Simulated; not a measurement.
# TaPd2, PBE: a self-consistent calculation at fixed positions

Program: an electronic-structure code (development build), plane waves with its own PAW datasets. The cell is a crystal's, with a point defect. It was generated, and needn't be a real material.

## Input

Lengths are in Å, energies in eV and positions fractional. Keys for the starting density, mixing and convergence are left out.

```yaml
crystal:
  lattice:
    - [-0.014946, 0.016542, 3.871728]
    - [2.951258, 0.030661, -0.011421]
    - [1.527553, 4.265371, -1.92325]
  atoms:
    - { symbol: Ta, position: [0.330509, 0.646957, 0.637361] }
    - { symbol: Pd, position: [0.668345, 0.330907, 0.36186] }
    - { symbol: Pd, position: [0.974761, 0.013677, 0.970152] }
kpoints:
  mp_grid: { grid: [5, 6, 4], shift: [0.0, 0.5, 0.0] }
magnetization:
  spin_polarized: false
scf:
  occupations: { method: fermi_dirac }
  lower_state_search: "off"
hamiltonian:
  pseudopotentials: { kind: paw }
  xc: pbe
basis:
  ecutwfc: 420
```

## Result

- Free energy: -23879.0429 eV per cell, -7959.6810 eV per atom (its zero depends on the PAW datasets)
- Energy extrapolated to zero smearing: -23879.0187 eV per cell
- Valence electrons: 49
- k-points at the start of the run: 60
- Spin: not polarised

Electrons near each atom are the smooth valence density's integral over a sphere (radii in Å: Ta 1.40, Pd 1.40). The spheres may overlap, only waves up to 11 Å⁻¹ are summed, and the values aren't ionic charges.

| Atom | Electrons |
|---|---|
| Ta 1 | 11.18 |
| Pd 2 | 17.53 |
| Pd 3 | 17.44 |

Long-wave Fourier components of the smooth valence density, as the integral over the cell of the density times exp(-iG·r), in electrons:

| h k l | d, Å | Re | Im |
|---|---|---|---|
| 0 0 1 | 4.258 | -1.02 | -1.43 |
| 1 0 0 | 3.536 | 2.74 | 6.67 |
| 1 0 -1 | 3.513 | 5.82 | -5.36 |
| 0 1 1 | 2.806 | 5.83 | 5.61 |
| 0 1 0 | 2.770 | 2.02 | -5.78 |
| 1 -1 -1 | 2.356 | 22.6 | 0.61 |
| 1 1 0 | 2.338 | 22.6 | 1.34 |
| 1 0 1 | 2.299 | 21.5 | 2.24 |
| 1 0 -2 | 2.280 | 21.0 | -0.39 |
| 0 0 2 | 2.129 | 5.63 | 7.07 |
| 1 -1 -2 | 2.071 | -1.27 | 2.07 |
| 1 1 1 | 2.068 | -0.26 | -1.51 |
| 0 1 2 | 2.067 | 17.9 | 1.31 |
| 1 -1 0 | 2.051 | 1.95 | -1.36 |

This state isn't known to be the ground state.
